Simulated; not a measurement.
# F7H6K2, a composed functional: a self-consistent calculation at fixed positions

Program: an electronic-structure code (development build), plane waves with its own PAW datasets. The cell is a crystal's, with a point defect. It was generated, and needn't be a real material.

## Input

Lengths are in Å, energies in eV and positions fractional. Keys for the starting density, mixing and convergence are left out.

```yaml
crystal:
  lattice:
    - [3.812251, 2.195642, 4.022788]
    - [-3.805515, 2.196756, 4.015802]
    - [0.004333, -4.393099, 4.019678]
  atoms:
    - { symbol: F, position: [0.57232, 0.914718, 0.246538] }
    - { symbol: F, position: [0.236553, 0.591115, 0.925026] }
    - { symbol: F, position: [0.925151, 0.267271, 0.566633] }
    - { symbol: F, position: [0.426641, 0.069994, 0.744651] }
    - { symbol: F, position: [0.744231, 0.428986, 0.088633] }
    - { symbol: H, position: [0.452436, 0.052974, 0.255331] }
    - { symbol: H, position: [0.261775, 0.453945, 0.041898] }
    - { symbol: H, position: [0.04856, 0.250032, 0.446514] }
    - { symbol: H, position: [0.551026, 0.951556, 0.752169] }
    - { symbol: H, position: [0.767836, 0.539594, 0.962609] }
    - { symbol: H, position: [0.941567, 0.753097, 0.553285] }
    - { symbol: F, position: [0.244361, 0.239561, 0.234349] }
    - { symbol: F, position: [0.757983, 0.732669, 0.740776] }
    - { symbol: K, position: [0.002568, 0.992755, 0.997273] }
    - { symbol: K, position: [0.496076, 0.497064, 0.513972] }
kpoints:
  mp_grid: { grid: [3, 3, 3], shift: [0.0, 0.0, 0.0] }
magnetization:
  spin_polarized: false
scf:
  occupations: { method: fermi_dirac }
  lower_state_search: "off"
hamiltonian:
  pseudopotentials: { kind: paw }
  xc: { exchange: { pbe: 0.22, rpw86: 0.78 }, correlation: pbe }
total_charge: -1
basis:
  ecutwfc: 420
```

## Result

- Free energy: -8897.3163 eV per cell, -593.1544 eV per atom (its zero depends on the PAW datasets)
- Energy extrapolated to zero smearing: -8897.3159 eV per cell
- Valence electrons: 74
- k-points at the start of the run: 14
- Spin: not polarised

Electrons near each atom are the smooth valence density's integral over a sphere (radii in Å: F 0.96, H 0.66, K 1.40). The spheres may overlap, only waves up to 11 Å⁻¹ are summed, and the values aren't ionic charges.

| Atom | Electrons |
|---|---|
| F 1 | 6.81 |
| F 2 | 6.82 |
| F 3 | 6.85 |
| F 4 | 6.85 |
| F 5 | 6.87 |
| H 6 | 0.99 |
| H 7 | 1.00 |
| H 8 | 1.15 |
| H 9 | 1.16 |
| H 10 | 1.23 |
| H 11 | 0.56 |
| F 12 | 6.71 |
| F 13 | 6.70 |
| K 14 | 7.83 |
| K 15 | 7.84 |

Long-wave Fourier components of the smooth valence density, as its integral over the cell times exp(-iG·r), in electrons:

| h k l | d, Å | Re | Im |
|---|---|---|---|
| 1 0 0 | 5.789 | -4.64 | 2.75 |
| 0 1 0 | 5.783 | -0.84 | -4.69 |
| 0 0 1 | 5.783 | 5.28 | 2.94 |
| 1 0 1 | 4.454 | 3.91 | -1.36 |
| 1 1 0 | 4.448 | -6.05 | -6.73 |
| 0 1 1 | 4.446 | -5.11 | 4.73 |
| 1 1 1 | 4.019 | -0.86 | 6.26 |
| 1 -1 0 | 3.809 | 7.40 | 2.81 |
| 0 1 -1 | 3.806 | 10.0 | 6.34 |
| 1 0 -1 | 3.805 | 8.75 | -5.77 |
| 1 -1 1 | 3.183 | 1.19 | -6.08 |
| 1 -1 -1 | 3.179 | -5.06 | -3.01 |
| 1 1 -1 | 3.178 | 6.03 | 3.47 |
| 2 0 0 | 2.895 | -1.05 | 3.55 |

This state isn't known to be the ground state.
